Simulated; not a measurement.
# B2S2Zr2, a composed functional: a self-consistent calculation at fixed positions

Program: an electronic-structure code (development build), plane waves with its own PAW datasets. The cell is a known structure type with other elements put in, at an estimated volume. It was generated, and needn't be a real material.

## Input

Lengths are in Å, energies in eV and positions fractional. Keys for the starting density, mixing and convergence are left out.

```yaml
crystal:
  lattice:
    - [3.371937, 0.0, 0.0]
    - [0.0, 3.371937, 0.0]
    - [0.0, 0.0, 7.665221]
  atoms:
    - { symbol: B, position: [0.0, 0.0, 0.0] }
    - { symbol: B, position: [0.5, 0.5, 0.0] }
    - { symbol: S, position: [0.0, 0.5, 0.622] }
    - { symbol: S, position: [0.5, 0.0, 0.378] }
    - { symbol: Zr, position: [0.0, 0.5, 0.271] }
    - { symbol: Zr, position: [0.5, 0.0, 0.729] }
kpoints:
  mp_grid: { grid: [3, 3, 1], shift: [0, 0, 0] }
magnetization:
  spin_polarized: false
scf:
  occupations: { method: fermi_dirac }
hamiltonian:
  pseudopotentials: { kind: paw }
  xc: { preset: r2scan0, exx: 0.289 }
basis:
  ecutwfc: 500
```

## Result

The hybrid ran on the mesh above. Its free energy and density were then corrected to a 5×5×3 mesh, by adding the change that an r2SCAN run showed between the two meshes.

- Free energy: -10516.6870 eV per cell, -1752.7812 eV per atom (its zero depends on the PAW datasets)
- Valence electrons: 42
- k-points at the start of the run: 3
- Spin: not polarised

Electrons near each atom are the smooth valence density's integral over a sphere (radii in Å: B 1.15, S 1.32, Zr 1.40). The spheres may overlap, only waves up to 11 Å⁻¹ are summed, and the values aren't ionic charges.

| Atom | Electrons |
|---|---|
| B 1 | 2.37 |
| B 2 | 2.37 |
| S 3 | 5.74 |
| S 4 | 5.74 |
| Zr 5 | 10.15 |
| Zr 6 | 10.15 |

Long-wave Fourier components of the smooth valence density, as its integral over the cell times exp(-iG·r), in electrons:

| h k l | d, Å | Re | Im |
|---|---|---|---|
| 0 0 1 | 7.665 | -5.00 | 0.00 |
| 0 0 2 | 3.833 | -10.6 | 0.00 |
| 0 1 1 | 3.087 | 0.00 | 8.12 |
| 0 1 -1 | 3.087 | 0.00 | -8.12 |
| 1 0 1 | 3.087 | 0.00 | -8.12 |
| 1 0 -1 | 3.087 | 0.00 | 8.12 |
| 0 0 3 | 2.555 | 7.78 | 0.00 |
| 0 1 2 | 2.532 | 0.00 | 1.27 |
| 0 1 -2 | 2.532 | 0.00 | -1.27 |
| 1 0 2 | 2.532 | 0.00 | -1.27 |
| 1 0 -2 | 2.532 | 0.00 | 1.27 |
| 1 1 0 | 2.384 | -10.1 | 0.00 |
| 1 -1 0 | 2.384 | -10.1 | 0.00 |
| 1 1 1 | 2.277 | 4.46 | 0.00 |

This state isn't known to be the ground state.
